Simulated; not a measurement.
# Sr2ReO2Cl2, PBE with spin-orbit coupling: a self-consistent calculation at fixed positions

Program: an electronic-structure code (development build), plane waves with its own PAW datasets. The cell is a known structure type with other elements put in, at an estimated volume. It was generated, and needn't be a real material.

## Input

Lengths are in Å, energies in eV and positions fractional. Keys for the starting density, mixing and convergence are left out.

```yaml
crystal:
  lattice:
    - [0.0, 4.032762, 0.0]
    - [4.032762, 0.0, 0.0]
    - [2.016381, 2.016381, -7.922476]
  atoms:
    - { symbol: Sr, position: [0.3922, 0.3922, 0.2156] }
    - { symbol: Sr, position: [0.6078, 0.6078, 0.7844] }
    - { symbol: Re, position: [0.0, 0.0, 0.0], spin: 2, spin_axis: [0.23947, 0.23947, -0.94091] }
    - { symbol: O, position: [0.5, 0.0, 0.0] }
    - { symbol: O, position: [0.0, 0.5, 0.0] }
    - { symbol: Cl, position: [0.1832, 0.1832, 0.6336] }
    - { symbol: Cl, position: [0.8168, 0.8168, 0.3664] }
kpoints:
  mp_grid: { grid: [5, 5, 3], shift: [0.0, 0.0, 0.5] }
magnetization:
  noncollinear: true
  spin_orbit: true
scf:
  occupations: { method: fermi_dirac }
hamiltonian:
  pseudopotentials: { kind: paw_fr }
  xc: pbe
basis:
  ecutwfc: 420
```

## Result

- Free energy: -21285.6558 eV per cell, -3040.8080 eV per atom (its zero depends on the PAW datasets)
- Energy extrapolated to zero smearing: -21285.6054 eV per cell
- Valence electrons: 61
- k-points at the start of the run: 24
- Spin: spinor wavefunctions
- Total spin moment of the cell: about (0.0, 0.0, -1.0) μB

Electrons near each atom are the smooth valence density's integral over a sphere (radii in Å: Sr 1.40, Re 1.40, O 0.95, Cl 1.28). The spheres may overlap, only waves up to 11 Å⁻¹ are summed, and the values aren't ionic charges. The spin moments are the program's own, under a smooth weight round each atom that overlaps its neighbours', so an atom can show some of a neighbour's spin and they needn't add up to the total.

| Atom | Electrons | Spin moment (x, y, z), μB |
|---|---|---|
| Sr 1 | 8.08 | 0.00, 0.00, -0.01 |
| Sr 2 | 8.08 | 0.00, 0.00, -0.01 |
| Re 3 | 14.02 | 0.00, 0.00, -0.51 |
| O 4 | 5.76 | 0.00, 0.00, -0.09 |
| O 5 | 5.76 | 0.00, 0.00, -0.09 |
| Cl 6 | 6.25 | 0.00, 0.00, -0.05 |
| Cl 7 | 6.25 | 0.00, 0.00, -0.05 |

Long-wave Fourier components of the smooth valence density, as its integral over the cell times exp(-iG·r), in electrons:

| h k l | d, Å | Re | Im |
|---|---|---|---|
| 0 0 1 | 7.923 | 20.4 | 0.00 |
| 0 0 2 | 3.961 | 8.51 | 0.00 |
| 0 1 0 | 3.908 | 4.85 | 0.00 |
| 0 1 1 | 3.908 | 4.85 | 0.00 |
| 1 0 0 | 3.908 | 4.85 | 0.00 |
| 1 0 1 | 3.908 | 4.85 | 0.00 |
| 0 1 2 | 3.205 | 5.82 | 0.00 |
| 0 1 -1 | 3.205 | 5.82 | 0.00 |
| 1 0 2 | 3.205 | 5.82 | 0.00 |
| 1 0 -1 | 3.205 | 5.82 | 0.00 |
| 1 1 1 | 2.852 | 14.5 | 0.00 |
| 1 -1 0 | 2.852 | 14.5 | 0.00 |
| 1 1 0 | 2.683 | -3.17 | 0.00 |
| 1 1 2 | 2.683 | -3.17 | 0.00 |

This state isn't known to be the ground state.
